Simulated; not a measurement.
# VCa2N2, HSE06: a self-consistent calculation at fixed positions

Program: an electronic-structure code (development build), plane waves with its own PAW datasets. The cell is a known structure type with other elements put in, at an estimated volume. It was generated, and needn't be a real material.

## Input

Lengths are in Å, energies in eV and positions fractional. Keys for the starting density, mixing and convergence are left out.

```yaml
crystal:
  lattice:
    - [0.0, 3.597929, 0.0]
    - [3.597929, 0.0, 0.0]
    - [1.798965, 1.798965, -6.354635]
  atoms:
    - { symbol: V, position: [0.0, 0.0, 0.0], spin: 2.0 }
    - { symbol: Ca, position: [0.336, 0.336, 0.328] }
    - { symbol: Ca, position: [0.664, 0.664, 0.672] }
    - { symbol: "N", position: [0.1455, 0.1455, 0.709] }
    - { symbol: "N", position: [0.8545, 0.8545, 0.291] }
kpoints:
  mp_grid: { grid: [3, 3, 2], shift: [0, 0, 0] }
magnetization:
  spin_polarized: true
scf:
  occupations: { method: cold, width: 0.0139 }
hamiltonian:
  pseudopotentials: { kind: paw }
  xc: hse06
basis:
  ecutwfc: 420
```

## Result

The hybrid ran on the mesh above. Its free energy and density were then corrected to a 5×5×3 mesh, by adding the change that a PBE run showed between the two meshes.

- Free energy: -7318.2679 eV per cell, -1463.6536 eV per atom (its zero depends on the PAW datasets)
- Valence electrons: 43
- Spin: collinear
- Total spin moment of the cell: about 2.6 μB

Electrons near each atom are the smooth valence density's integral over a sphere (radii in Å: V 1.40, Ca 1.40, N 1.02). The spheres may overlap, only waves up to 11 Å⁻¹ are summed, and the values aren't ionic charges. The spin moments are the program's own, from other spheres that don't overlap.

| Atom | Electrons | Spin moment, μB |
|---|---|---|
| V 1 | 12.68 | 1.50 |
| Ca 2 | 8.56 | 0.02 |
| Ca 3 | 8.56 | 0.02 |
| N 4 | 4.90 | -0.08 |
| N 5 | 4.90 | -0.08 |

Long-wave Fourier components of the smooth valence density, as its integral over the cell times exp(-iG·r), in electrons:

| h k l | d, Å | Re | Im |
|---|---|---|---|
| 0 0 1 | 6.355 | 1.11 | 0.00 |
| 0 1 0 | 3.462 | 7.47 | 0.00 |
| 0 1 1 | 3.462 | 7.47 | 0.00 |
| 1 0 0 | 3.462 | 7.47 | 0.00 |
| 1 0 1 | 3.462 | 7.47 | 0.00 |
| 0 0 2 | 3.177 | -4.58 | 0.00 |
| 0 1 -1 | 2.742 | 12.2 | 0.00 |
| 1 0 -1 | 2.742 | 12.2 | 0.00 |
| 0 1 2 | 2.742 | 12.2 | 0.00 |
| 1 0 2 | 2.742 | 12.2 | 0.00 |
| 1 1 1 | 2.544 | 22.9 | 0.00 |
| 1 -1 0 | 2.544 | 23.0 | 0.00 |
| 1 -1 1 | 2.362 | 1.14 | 0.00 |
| 1 -1 -1 | 2.362 | 1.14 | 0.00 |

This state isn't known to be the ground state. A hybrid can settle in a wrong state on a partly filled d or f shell, so these values are doubtful.
